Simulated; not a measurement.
# Cu2C2O6, a composed functional: a self-consistent calculation at fixed positions

Program: an electronic-structure code (development build), plane waves with its own PAW datasets. The cell is a known structure type with other elements put in, at an estimated volume. It was generated, and needn't be a real material.

## Input

Lengths are in Å, energies in eV and positions fractional. Keys for the starting density, mixing and convergence are left out.

```yaml
crystal:
  lattice:
    - [4.44623874, 0.0, 0.0]
    - [-2.22311887, 3.85056035, 0.0]
    - [-2.22311887, 1.28352012, 4.29952518]
  atoms:
    - { symbol: Cu, position: [0.0, 0.0, 0.0] }
    - { symbol: Cu, position: [0.5, 0.5, 0.5] }
    - { symbol: C, position: [0.25, 0.75, 0.75] }
    - { symbol: C, position: [0.75, 0.25, 0.25] }
    - { symbol: O, position: [0.5383, 0.75, 0.75] }
    - { symbol: O, position: [0.25, 0.0383, 0.75] }
    - { symbol: O, position: [0.9617, 0.4617, 0.75] }
    - { symbol: O, position: [0.4617, 0.25, 0.25] }
    - { symbol: O, position: [0.75, 0.9617, 0.25] }
    - { symbol: O, position: [0.0383, 0.5383, 0.25] }
kpoints:
  mp_grid: { grid: [5, 5, 4], shift: [0.0, 0.0, 0.5] }
magnetization:
  spin_polarized: false
scf:
  occupations: { method: fermi_dirac }
  lower_state_search: "off"
hamiltonian:
  pseudopotentials: { kind: paw }
  xc: { exchange: { pbe: 0.19, rpw86: 0.81 }, correlation: pbesol }
basis:
  ecutwfc: 420
```

## Result

- Free energy: -17247.8322 eV per cell, -1724.7832 eV per atom (its zero depends on the PAW datasets)
- Energy extrapolated to zero smearing: -17247.7340 eV per cell
- Valence electrons: 82
- k-points at the start of the run: 30
- Spin: not polarised

Electrons near each atom are the smooth valence density's integral over a sphere (radii in Å: Cu 1.40, C 1.06, O 0.95). The spheres may overlap, only waves up to 11 Å⁻¹ are summed, and the values aren't ionic charges.

| Atom | Electrons |
|---|---|
| Cu 1 | 19.83 |
| Cu 2 | 19.83 |
| C 3 | 6.03 |
| C 4 | 6.03 |
| O 5 | 6.06 |
| O 6 | 6.06 |
| O 7 | 6.06 |
| O 8 | 6.06 |
| O 9 | 6.06 |
| O 10 | 6.06 |

Long-wave Fourier components of the smooth valence density, as the integral over the cell of the density times exp(-iG·r), in electrons:

| h k l | d, Å | Re | Im |
|---|---|---|---|
| 1 0 -1 | 3.306 | 20.8 | 0.00 |
| 1 -1 0 | 3.306 | 20.8 | 0.00 |
| 0 1 1 | 3.306 | 20.8 | 0.00 |
| 1 0 1 | 2.472 | 33.5 | 0.00 |
| 1 -1 -2 | 2.472 | 33.5 | 0.00 |
| 0 1 -1 | 2.472 | 33.5 | 0.00 |
| 1 1 0 | 2.223 | 17.8 | 0.00 |
| 2 -1 -1 | 2.223 | 17.8 | 0.00 |
| 1 -2 -1 | 2.223 | 17.8 | 0.00 |
| 0 0 2 | 2.150 | 1.35 | 0.00 |
| 1 1 1 | 1.975 | 14.5 | 0.00 |
| 2 -1 0 | 1.975 | -14.5 | 0.00 |
| 2 -1 -2 | 1.975 | 14.5 | 0.00 |
| 1 1 -1 | 1.975 | -14.5 | 0.00 |

This state isn't known to be the ground state.
